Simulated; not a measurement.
# CsAuAg5S2, r2SCAN: a self-consistent calculation at fixed positions

Program: an electronic-structure code (development build), plane waves with its own PAW datasets. The cell is a known structure type with other elements put in, then strained and with its atoms displaced. It was generated, and needn't be a real material.

## Input

Lengths are in Å, energies in eV and positions fractional. Keys for the starting density, mixing and convergence are left out.

```yaml
crystal:
  lattice:
    - [4.312722, -0.077599, -0.042251]
    - [-0.077599, 4.184431, -0.126629]
    - [-0.110116, -0.330028, 11.782043]
  atoms:
    - { symbol: Cs, position: [0.499731, 0.504008, 0.501074] }
    - { symbol: Au, position: [0.509853, 0.511275, 0.000556] }
    - { symbol: Ag, position: [0.000594, 0.001487, 0.994734] }
    - { symbol: Ag, position: [0.001651, 0.500239, 0.194685] }
    - { symbol: Ag, position: [0.49586, 0.992787, 0.19605] }
    - { symbol: Ag, position: [0.000223, 0.504699, 0.804758] }
    - { symbol: Ag, position: [0.498742, 7.3e-05, 0.80675] }
    - { symbol: S, position: [0.002496, 0.990931, 0.318975] }
    - { symbol: S, position: [0.996188, 0.001461, 0.677581] }
kpoints:
  mp_grid: { grid: [4, 4, 2], shift: [0.5, 0.5, 0.0] }
magnetization:
  spin_polarized: false
scf:
  occupations: { method: fermi_dirac }
  lower_state_search: "off"
hamiltonian:
  pseudopotentials: { kind: paw }
  xc: r2scan
basis:
  ecutwfc: 500
```

## Result

- Free energy: -58683.3515 eV per cell, -6520.3724 eV per atom (its zero depends on the PAW datasets)
- Energy extrapolated to zero smearing: -58683.3086 eV per cell
- Valence electrons: 135
- k-points at the start of the run: 16
- Spin: not polarised

Electrons near each atom are the smooth valence density's integral over a sphere (radii in Å: Cs 1.40, Au 1.40, Ag 1.40, S 1.32). The spheres may overlap, only waves up to 11 Å⁻¹ are summed, and the values aren't ionic charges.

| Atom | Electrons |
|---|---|
| Cs 1 | 6.68 |
| Au 2 | 17.73 |
| Ag 3 | 17.93 |
| Ag 4 | 18.03 |
| Ag 5 | 17.99 |
| Ag 6 | 18.02 |
| Ag 7 | 17.98 |
| S 8 | 5.31 |
| S 9 | 5.28 |

Long-wave Fourier components of the smooth valence density, as its integral over the cell times exp(-iG·r), in electrons:

| h k l | d, Å | Re | Im |
|---|---|---|---|
| 0 0 1 | 11.765 | 48.7 | 0.46 |
| 0 0 2 | 5.882 | -18.1 | 1.14 |
| 1 0 0 | 4.310 | 3.73 | 0.19 |
| 0 1 0 | 4.177 | 3.69 | 2.37 |
| 1 0 -1 | 4.074 | 2.38 | 0.02 |
| 1 0 1 | 4.020 | 1.32 | 1.18 |
| 0 1 -1 | 4.011 | 1.48 | 0.67 |
| 0 0 3 | 3.922 | -19.2 | 2.20 |
| 0 1 1 | 3.865 | 2.39 | 1.45 |
| 1 0 -2 | 3.511 | -7.35 | 0.72 |
| 0 1 -2 | 3.504 | -7.29 | -1.46 |
| 1 0 2 | 3.443 | -7.35 | 1.75 |
| 0 1 2 | 3.315 | -6.58 | 1.37 |
| 1 -1 0 | 3.057 | -18.0 | 0.04 |

This state isn't known to be the ground state.
